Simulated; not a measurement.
# GdSbBa2O6, PBE +U: a self-consistent calculation at fixed positions

Program: an electronic-structure code (development build), plane waves with its own PAW datasets. The cell is a known structure type with other elements put in, at an estimated volume. It was generated, and needn't be a real material.

## Input

Lengths are in Å, energies in eV and positions fractional. Keys for the starting density, mixing and convergence are left out.

```yaml
crystal:
  lattice:
    - [0.0, 4.28834232, 4.28834232]
    - [4.28834232, 0.0, 4.28834232]
    - [4.28834232, 4.28834232, 0.0]
  atoms:
    - { symbol: Gd, position: [0.0, 0.0, 0.0], spin: 7.0 }
    - { symbol: Sb, position: [0.5, 0.5, 0.5] }
    - { symbol: Ba, position: [0.25, 0.25, 0.25] }
    - { symbol: Ba, position: [0.75, 0.75, 0.75] }
    - { symbol: O, position: [0.730858436, 0.269141564, 0.269141564] }
    - { symbol: O, position: [0.269141564, 0.730858436, 0.730858436] }
    - { symbol: O, position: [0.269141564, 0.730858436, 0.269141564] }
    - { symbol: O, position: [0.730858436, 0.269141564, 0.730858436] }
    - { symbol: O, position: [0.269141564, 0.269141564, 0.730858436] }
    - { symbol: O, position: [0.730858436, 0.730858436, 0.269141564] }
kpoints:
  mp_grid: { grid: [4, 4, 4], shift: [0.0, 0.0, 0.0] }
magnetization:
  spin_polarized: true
scf:
  occupations: { method: fermi_dirac, width: 0.0823 }
hamiltonian:
  pseudopotentials: { kind: paw }
  xc: pbe
  hubbard:
    projectors: all-electron-ortho-atomic
    sites: [{ species: Gd, l: f, u_eff: 6.5 }]
basis:
  ecutwfc: 420
```

## Result

- Free energy: -31131.3450 eV per cell, -3113.1345 eV per atom (its zero depends on the PAW datasets)
- Energy extrapolated to zero smearing: -31131.3450 eV per cell
- Valence electrons: 89
- k-points at the start of the run: 8
- Spin: collinear
- Total spin moment of the cell: about 7.0 μB

Electrons near each atom are the smooth valence density's integral over a sphere (radii in Å: Gd 1.40, Sb 1.40, Ba 1.40, O 0.95). The spheres may overlap, only waves up to 11 Å⁻¹ are summed, and the values aren't ionic charges. The spin moments are the program's own, from other spheres that don't overlap.

| Atom | Electrons | Spin moment, μB |
|---|---|---|
| Gd 1 | 15.82 | 6.85 |
| Sb 2 | 14.04 | 0.00 |
| Ba 3 | 7.34 | 0.00 |
| Ba 4 | 7.34 | 0.00 |
| O 5 | 5.71 | -0.01 |
| O 6 | 5.71 | -0.01 |
| O 7 | 5.71 | -0.01 |
| O 8 | 5.71 | -0.01 |
| O 9 | 5.71 | -0.01 |
| O 10 | 5.71 | -0.01 |

Eigenvalues of the Hubbard occupation matrices (spin up; spin down):

- Gd 1 4f: 1.00 1.00 1.00 1.00 1.00 1.00 1.00; 0.00 0.01 0.01 0.01 0.01 0.01 0.01

Long-wave Fourier components of the smooth valence density, as its integral over the cell times exp(-iG·r), in electrons:

| h k l | d, Å | Re | Im |
|---|---|---|---|
| 0 0 1 | 4.952 | -1.57 | 0.00 |
| 0 1 0 | 4.952 | -1.57 | 0.00 |
| 1 0 0 | 4.952 | -1.57 | 0.00 |
| 1 1 1 | 4.952 | -1.57 | 0.00 |
| 0 1 1 | 4.288 | 23.9 | 0.00 |
| 1 0 1 | 4.288 | 23.9 | 0.00 |
| 1 1 0 | 4.288 | 23.9 | 0.00 |
| 0 1 -1 | 3.032 | 17.6 | 0.00 |
| 1 0 -1 | 3.032 | 17.6 | 0.00 |
| 1 1 2 | 3.032 | 17.6 | 0.00 |
| 1 2 1 | 3.032 | 17.6 | 0.00 |
| 1 -1 0 | 3.032 | 17.6 | 0.00 |
| 2 1 1 | 3.032 | 17.6 | 0.00 |
| 0 1 2 | 2.586 | 2.29 | 0.00 |

This state isn't known to be the ground state.
